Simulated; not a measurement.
# Ni4Li4GaSn3, PBE: a self-consistent calculation at fixed positions

Program: an electronic-structure code (development build), plane waves with its own PAW datasets. The cell is a crystal's, with a point defect. It was generated, and needn't be a real material.

## Input

Lengths are in Å, energies in eV and positions fractional. Keys for the starting density, mixing and convergence are left out.

```yaml
crystal:
  lattice:
    - [-5.4149, 2.900707, 2.775388]
    - [2.78651, -2.805525, 5.613714]
    - [2.678056, 2.793636, 0.048283]
  atoms:
    - { symbol: Ni, position: [0.979172, 0.03316, 0.962245] }
    - { symbol: Ni, position: [0.982436, 0.483097, 0.423411] }
    - { symbol: Ni, position: [0.472361, 0.685859, 0.309634] }
    - { symbol: Ni, position: [0.520932, 0.21553, 0.737551] }
    - { symbol: Li, position: [0.114629, 0.173702, 0.526609] }
    - { symbol: Li, position: [0.113215, 0.704868, 0.107414] }
    - { symbol: Li, position: [0.593801, 0.940218, 0.772269] }
    - { symbol: Li, position: [0.643462, 0.465129, 0.343561] }
    - { symbol: Ga, position: [0.249078, 0.362821, 0.105076] }
    - { symbol: Sn, position: [0.268434, 0.88207, 0.641345] }
    - { symbol: Sn, position: [0.747047, 0.113331, 0.334201] }
    - { symbol: Sn, position: [0.767599, 0.661371, 0.859329] }
kpoints:
  mp_grid: { grid: [3, 3, 5], shift: [0.0, 0.5, 0.5] }
magnetization:
  spin_polarized: false
scf:
  occupations: { method: fermi_dirac }
  lower_state_search: "off"
hamiltonian:
  pseudopotentials: { kind: paw }
  xc: pbe
basis:
  ecutwfc: 420
```

## Result

- Free energy: -46029.2852 eV per cell, -3835.7738 eV per atom (its zero depends on the PAW datasets)
- Energy extrapolated to zero smearing: -46029.1934 eV per cell
- Valence electrons: 139
- k-points at the start of the run: 23
- Spin: not polarised

Electrons near each atom are the smooth valence density's integral over a sphere (radii in Å: Ni 1.38, Li 1.40, Ga 1.40, Sn 1.40). The spheres may overlap, only waves up to 11 Å⁻¹ are summed, and the values aren't ionic charges.

| Atom | Electrons |
|---|---|
| Ni 1 | 17.70 |
| Ni 2 | 17.52 |
| Ni 3 | 17.67 |
| Ni 4 | 17.61 |
| Li 5 | 3.76 |
| Li 6 | 3.81 |
| Li 7 | 4.44 |
| Li 8 | 3.94 |
| Ga 9 | 11.99 |
| Sn 10 | 12.46 |
| Sn 11 | 12.52 |
| Sn 12 | 12.45 |

Long-wave Fourier components of the smooth valence density, as its integral over the cell times exp(-iG·r), in electrons:

| h k l | d, Å | Re | Im |
|---|---|---|---|
| 0 1 0 | 6.765 | 1.26 | -3.97 |
| 1 0 0 | 6.447 | 0.08 | 3.80 |
| 1 -1 0 | 5.126 | -1.60 | 6.64 |
| 1 1 0 | 4.313 | 2.64 | -1.27 |
| 0 0 1 | 3.753 | -3.57 | -2.66 |
| 1 0 -1 | 3.655 | 11.8 | 5.79 |
| 0 2 0 | 3.383 | 1.40 | -18.3 |
| 0 1 -1 | 3.347 | 5.99 | -25.2 |
| 1 -1 -1 | 3.289 | -1.01 | -0.12 |
| 1 -2 0 | 3.232 | 13.3 | -2.55 |
| 2 0 0 | 3.224 | 20.2 | 3.73 |
| 0 1 1 | 3.220 | 19.3 | 17.9 |
| 1 1 -1 | 3.147 | 14.9 | 17.1 |
| 2 -1 0 | 3.125 | 6.17 | 2.76 |

This state isn't known to be the ground state.
